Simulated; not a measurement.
# Ba2O6NaOs, PBE: a self-consistent calculation at fixed positions

Program: an electronic-structure code (development build), plane waves with its own PAW datasets. The cell is strained, with displaced atoms. It was generated, and needn't be a real material.

## Input

Lengths are in Å, energies in eV and positions fractional. Keys for the starting density, mixing and convergence are left out.

```yaml
crystal:
  lattice:
    - [-0.009521, 4.19079, 4.256858]
    - [3.978623, -0.00603, 4.253367]
    - [4.121126, 4.329801, -0.148532]
  atoms:
    - { symbol: Ba, position: [0.24617, 0.288461, 0.266872] }
    - { symbol: Ba, position: [0.726673, 0.786897, 0.71964] }
    - { symbol: O, position: [0.756233, 0.266554, 0.19568] }
    - { symbol: O, position: [0.241682, 0.741562, 0.239222] }
    - { symbol: O, position: [0.208943, 0.801255, 0.792906] }
    - { symbol: O, position: [0.804106, 0.233599, 0.801398] }
    - { symbol: O, position: [0.256129, 0.2143, 0.787722] }
    - { symbol: O, position: [0.788557, 0.843422, 0.161164] }
    - { symbol: Na, position: [0.47447, 0.460117, 0.538811] }
    - { symbol: Os, position: [0.044166, 0.967655, 0.033345] }
kpoints:
  mp_grid: { grid: [4, 4, 4], shift: [0.0, 0.5, 0.0] }
magnetization:
  spin_polarized: false
scf:
  occupations: { method: fermi_dirac }
  lower_state_search: "off"
hamiltonian:
  pseudopotentials: { kind: paw }
  xc: pbe
basis:
  ecutwfc: 420
```

## Result

- Free energy: -28176.0620 eV per cell, -2817.6062 eV per atom (its zero depends on the PAW datasets)
- Energy extrapolated to zero smearing: -28175.9883 eV per cell
- Valence electrons: 81
- k-points at the start of the run: 32
- Spin: not polarised

Electrons near each atom are the smooth valence density's integral over a sphere (radii in Å: Ba 1.40, O 0.95, Na 1.40, Os 1.40). The spheres may overlap, only waves up to 11 Å⁻¹ are summed, and the values aren't ionic charges.

| Atom | Electrons |
|---|---|
| Ba 1 | 7.37 |
| Ba 2 | 7.37 |
| O 3 | 5.65 |
| O 4 | 5.85 |
| O 5 | 5.86 |
| O 6 | 5.65 |
| O 7 | 5.67 |
| O 8 | 5.83 |
| Na 9 | 8.64 |
| Os 10 | 17.08 |

Long-wave Fourier components of the smooth valence density, as the integral over the cell of the density times exp(-iG·r), in electrons:

| h k l | d, Å | Re | Im |
|---|---|---|---|
| 0 0 1 | 5.027 | 12.3 | -0.04 |
| 1 0 0 | 4.814 | 8.14 | -4.74 |
| 1 1 1 | 4.801 | 14.6 | -6.12 |
| 0 1 0 | 4.801 | 9.98 | -0.83 |
| 1 1 0 | 4.325 | 19.4 | 4.98 |
| 1 0 1 | 4.260 | 17.7 | -3.03 |
| 0 1 1 | 4.051 | 19.5 | 2.97 |
| 0 1 -1 | 3.086 | 14.8 | 2.97 |
| 1 0 -1 | 3.011 | 15.1 | 3.92 |
| 2 1 1 | 2.986 | 13.5 | 2.89 |
| 1 1 2 | 2.982 | 14.4 | -2.41 |
| 1 2 1 | 2.906 | 13.6 | 3.76 |
| 1 -1 0 | 2.891 | 11.9 | -2.99 |
| 1 1 -1 | 2.648 | 0.14 | -0.25 |

This state isn't known to be the ground state.
